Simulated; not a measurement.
# GaMn, HSE06: a self-consistent calculation at fixed positions

Program: an electronic-structure code (development build), plane waves with its own PAW datasets. The cell is a known structure type with other elements put in, at an estimated volume. It was generated, and needn't be a real material.

## Input

Lengths are in Å, energies in eV and positions fractional. Keys for the starting density, mixing and convergence are left out.

```yaml
crystal:
  lattice:
    - [3.000324, 0.0, 0.0]
    - [0.0, 3.000324, 0.0]
    - [0.0, 0.0, 3.000324]
  atoms:
    - { symbol: Ga, position: [0.0, 0.0, 0.0] }
    - { symbol: Mn, position: [0.5, 0.5, 0.5], spin: 4.5 }
kpoints:
  mp_grid: { grid: [6, 6, 6], shift: [0, 0, 0] }
magnetization:
  spin_polarized: true
scf:
  occupations: { method: fermi_dirac, width: 0.0881 }
hamiltonian:
  pseudopotentials: { kind: paw }
  xc: hse06
basis:
  ecutwfc: 420
```

## Result

- Free energy: -7681.4520 eV per cell, -3840.7260 eV per atom (its zero depends on the PAW datasets)
- Energy extrapolated to zero smearing: -7681.4426 eV per cell
- Valence electrons: 28
- k-points at the start of the run: 20
- Spin: collinear
- Total spin moment of the cell: about 3.6 μB

Electrons near each atom are the smooth valence density's integral over a sphere (radii in Å: Ga 1.40, Mn 1.40). The spheres may overlap, only waves up to 11 Å⁻¹ are summed, and the values aren't ionic charges. The spin moments are the program's own, from other spheres that don't overlap.

| Atom | Electrons | Spin moment, μB |
|---|---|---|
| Ga 1 | 12.43 | -0.10 |
| Mn 2 | 14.61 | 3.69 |

Long-wave Fourier components of the smooth valence density, as the integral over the cell of the density times exp(-iG·r), in electrons:

| h k l | d, Å | Re | Im |
|---|---|---|---|
| 0 0 1 | 3.000 | -1.30 | 0.00 |
| 0 1 0 | 3.000 | -1.30 | 0.00 |
| 1 0 0 | 3.000 | -1.30 | 0.00 |
| 0 1 1 | 2.122 | 15.2 | 0.00 |
| 0 1 -1 | 2.122 | 15.2 | 0.00 |
| 1 0 1 | 2.122 | 15.2 | 0.00 |
| 1 0 -1 | 2.122 | 15.2 | 0.00 |
| 1 1 0 | 2.122 | 15.2 | 0.00 |
| 1 -1 0 | 2.122 | 15.2 | 0.00 |
| 1 1 1 | 1.732 | -0.28 | 0.00 |
| 1 1 -1 | 1.732 | -0.28 | 0.00 |
| 1 -1 1 | 1.732 | -0.28 | 0.00 |
| 1 -1 -1 | 1.732 | -0.28 | 0.00 |
| 0 0 2 | 1.500 | 10.7 | 0.00 |

This state isn't known to be the ground state.
